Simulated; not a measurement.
# Cm2Si4, PBE +U: a self-consistent calculation at fixed positions

Program: an electronic-structure code (development build), plane waves with its own PAW datasets. The cell is strained, with displaced atoms. It was generated, and needn't be a real material.

## Input

Lengths are in Å, energies in eV and positions fractional. Keys for the starting density, mixing and convergence are left out.

```yaml
crystal:
  lattice:
    - [-0.010094, 4.010001, -0.035459]
    - [4.049127, -0.010094, -0.014154]
    - [2.044017, 2.061333, -6.884098]
  atoms:
    - { symbol: Cm, position: [0.024922, 0.999509, 0.007985] }
    - { symbol: Cm, position: [0.752599, 0.251935, 0.517916] }
    - { symbol: Si, position: [0.421918, 0.45137, 0.152063] }
    - { symbol: Si, position: [0.170511, 0.6687, 0.669658] }
    - { symbol: Si, position: [0.306248, 0.856432, 0.357626] }
    - { symbol: Si, position: [0.58787, 0.58525, 0.8284] }
kpoints:
  mp_grid: { grid: [5, 5, 3], shift: [0.0, 0.0, 0.0] }
magnetization:
  spin_polarized: true
scf:
  occupations: { method: gaussian, width: 0.0789 }
hamiltonian:
  pseudopotentials: { kind: paw }
  xc: pbe
  hubbard:
    projectors: all-electron-ortho-atomic
    sites: [{ species: Cm, l: f, u: 5.89, j: 0.42 }]
basis:
  ecutwfc: 420
```

## Result

- Free energy: -34933.1494 eV per cell, -5822.1916 eV per atom (its zero depends on the PAW datasets)
- Energy extrapolated to zero smearing: -34933.1456 eV per cell
- Valence electrons: 52
- k-points at the start of the run: 38
- Spin: collinear
- Total spin moment of the cell: about 0.1 μB

Electrons near each atom are the smooth valence density's integral over a sphere (radii in Å: Cm 1.40, Si 1.40). The spheres may overlap, only waves up to 11 Å⁻¹ are summed, and the values aren't ionic charges. The spin moments are the program's own, from other spheres that don't overlap.

| Atom | Electrons | Spin moment, μB |
|---|---|---|
| Cm 1 | 15.43 | -6.82 |
| Cm 2 | 15.46 | 6.84 |
| Si 3 | 3.66 | 0.02 |
| Si 4 | 3.93 | -0.01 |
| Si 5 | 3.71 | -0.01 |
| Si 6 | 3.89 | 0.01 |

Long-wave Fourier components of the smooth valence density, as its integral over the cell times exp(-iG·r), in electrons:

| h k l | d, Å | Re | Im |
|---|---|---|---|
| 0 0 1 | 6.858 | -0.12 | 1.47 |
| 0 1 1 | 3.891 | 9.69 | 7.99 |
| 0 1 0 | 3.876 | 8.57 | -8.33 |
| 1 0 1 | 3.867 | 6.84 | -11.2 |
| 1 0 0 | 3.830 | 8.90 | 6.69 |
| 0 0 2 | 3.429 | 18.9 | -3.50 |
| 0 1 2 | 3.042 | 7.54 | -9.82 |
| 1 0 2 | 3.042 | 11.5 | 6.76 |
| 0 1 -1 | 3.021 | 8.26 | 10.1 |
| 1 0 -1 | 2.988 | 10.2 | -10.0 |
| 1 -1 0 | 2.856 | -0.09 | -1.52 |
| 1 1 1 | 2.842 | -0.11 | -0.54 |
| 1 -1 1 | 2.644 | 17.7 | -2.50 |
| 1 1 2 | 2.642 | 17.4 | -4.28 |

This state isn't known to be the ground state. An open f shell has many self-consistent states, and a run often ends in a higher one.
